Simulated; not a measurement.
# O2NaTl, LDA: a self-consistent calculation at fixed positions

Program: an electronic-structure code (development build), plane waves with its own PAW datasets. The cell is a slab in vacuum. It was generated, and needn't be a real material.

## Input

Lengths are in Å, energies in eV and positions fractional. Keys for the starting density, mixing and convergence are left out.

```yaml
crystal:
  lattice:
    - [6.125987, 0.0, 0.0]
    - [-0.927437, 3.314713, 0.0]
    - [0.0, 0.0, 14.884929]
  atoms:
    - { symbol: O, position: [0.684632, 0.572057, 0.177721] }
    - { symbol: O, position: [0.235302, 0.951844, 0.066049] }
    - { symbol: Na, position: [0.528344, 0.600879, 0.023657] }
    - { symbol: Tl, position: [0.87622, 0.158504, 0.123913] }
kpoints:
  mp_grid: { grid: [3, 5, 1], shift: [0.5, 0.5, 0.0] }
magnetization:
  spin_polarized: false
scf:
  occupations: { method: cold, width: 0.0259 }
  lower_state_search: "off"
hamiltonian:
  pseudopotentials: { kind: paw }
  xc: lda
basis:
  ecutwfc: 420
```

## Result

- Free energy: -13718.1395 eV per cell, -3429.5349 eV per atom (its zero depends on the PAW datasets)
- Energy extrapolated to zero smearing: -13718.1395 eV per cell
- Valence electrons: 34
- k-points at the start of the run: 8
- Spin: not polarised

Electrons near each atom are the smooth valence density's integral over a sphere (radii in Å: O 0.95, Na 1.40, Tl 1.40). The spheres may overlap, only waves up to 11 Å⁻¹ are summed, and the values aren't ionic charges.

| Atom | Electrons |
|---|---|
| O 1 | 5.41 |
| O 2 | 5.29 |
| Na 3 | 8.25 |
| Tl 4 | 11.19 |

Long-wave Fourier components of the smooth valence density, as its integral over the cell times exp(-iG·r), in electrons:

| h k l | d, Å | Re | Im |
|---|---|---|---|
| 0 0 1 | 14.885 | 25.7 | -18.0 |
| 0 0 2 | 7.442 | 8.47 | -22.9 |
| 1 0 0 | 5.899 | -2.01 | 8.15 |
| 1 0 1 | 5.484 | 4.81 | 1.38 |
| 1 0 -1 | 5.484 | -10.5 | 5.52 |
| 0 0 3 | 4.962 | -3.42 | -14.7 |
| 1 0 2 | 4.623 | 1.78 | -8.60 |
| 1 0 -2 | 4.623 | -12.2 | -2.26 |
| 1 0 3 | 3.797 | -9.15 | -11.2 |
| 1 0 -3 | 3.797 | -7.52 | -7.01 |
| 0 0 4 | 3.721 | -4.07 | -4.57 |
| 0 1 0 | 3.315 | -1.20 | 1.29 |
| 1 -1 0 | 3.293 | 7.28 | 2.58 |
| 0 1 1 | 3.236 | -1.65 | 1.78 |

This state isn't known to be the ground state.
